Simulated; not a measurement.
# Cs3AlI6, PBEsol: a self-consistent calculation at fixed positions

Program: an electronic-structure code (development build), plane waves with its own PAW datasets. The cell is a known structure type with other elements put in, at an estimated volume. It was generated, and needn't be a real material.

## Input

Lengths are in Å, energies in eV and positions fractional. Keys for the starting density, mixing and convergence are left out.

```yaml
crystal:
  lattice:
    - [0.0, 5.777337, 5.777337]
    - [5.777337, 0.0, 5.777337]
    - [5.777337, 5.777337, 0.0]
  atoms:
    - { symbol: Cs, position: [0.75, 0.75, 0.75] }
    - { symbol: Cs, position: [0.25, 0.25, 0.25] }
    - { symbol: Cs, position: [0.0, 0.0, 0.0] }
    - { symbol: Al, position: [0.5, 0.5, 0.5] }
    - { symbol: I, position: [0.3067, 0.6933, 0.6933] }
    - { symbol: I, position: [0.6933, 0.3067, 0.6933] }
    - { symbol: I, position: [0.6933, 0.3067, 0.3067] }
    - { symbol: I, position: [0.3067, 0.6933, 0.3067] }
    - { symbol: I, position: [0.6933, 0.6933, 0.3067] }
    - { symbol: I, position: [0.3067, 0.3067, 0.6933] }
kpoints:
  mp_grid: { grid: [3, 3, 3], shift: [0.0, 0.0, 0.0] }
magnetization:
  spin_polarized: false
scf:
  occupations: { method: gaussian, width: 0.0768 }
  lower_state_search: "off"
hamiltonian:
  pseudopotentials: { kind: paw }
  xc: pbesol
basis:
  ecutwfc: 420
```

## Result

- Free energy: -61876.8577 eV per cell, -6187.6858 eV per atom (its zero depends on the PAW datasets)
- Energy extrapolated to zero smearing: -61876.8577 eV per cell
- Valence electrons: 132
- k-points at the start of the run: 4
- Spin: not polarised

Electrons near each atom are the smooth valence density's integral over a sphere (radii in Å: Cs 1.40, Al 1.40, I 1.40). The spheres may overlap, only waves up to 11 Å⁻¹ are summed, and the values aren't ionic charges.

| Atom | Electrons |
|---|---|
| Cs 1 | 6.66 |
| Cs 2 | 6.66 |
| Cs 3 | 6.72 |
| Al 4 | 4.59 |
| I 5 | 15.40 |
| I 6 | 15.40 |
| I 7 | 15.40 |
| I 8 | 15.40 |
| I 9 | 15.40 |
| I 10 | 15.40 |

Long-wave Fourier components of the smooth valence density, as its integral over the cell times exp(-iG·r), in electrons:

| h k l | d, Å | Re | Im |
|---|---|---|---|
| 0 1 0 | 6.671 | -26.8 | 0.00 |
| 1 0 0 | 6.671 | -26.8 | 0.00 |
| 0 0 1 | 6.671 | -26.8 | 0.00 |
| 1 1 1 | 6.671 | -26.8 | 0.00 |
| 0 1 1 | 5.777 | 31.7 | 0.00 |
| 1 0 1 | 5.777 | 31.7 | 0.00 |
| 1 1 0 | 5.777 | 31.7 | 0.00 |
| 1 -1 0 | 4.085 | 2.43 | 0.00 |
| 0 1 -1 | 4.085 | 2.43 | 0.00 |
| 1 0 -1 | 4.085 | 2.43 | 0.00 |
| 1 2 1 | 4.085 | 2.43 | 0.00 |
| 2 1 1 | 4.085 | 2.43 | 0.00 |
| 1 1 2 | 4.085 | 2.43 | 0.00 |
| 0 1 2 | 3.484 | 7.08 | 0.00 |

This state isn't known to be the ground state.
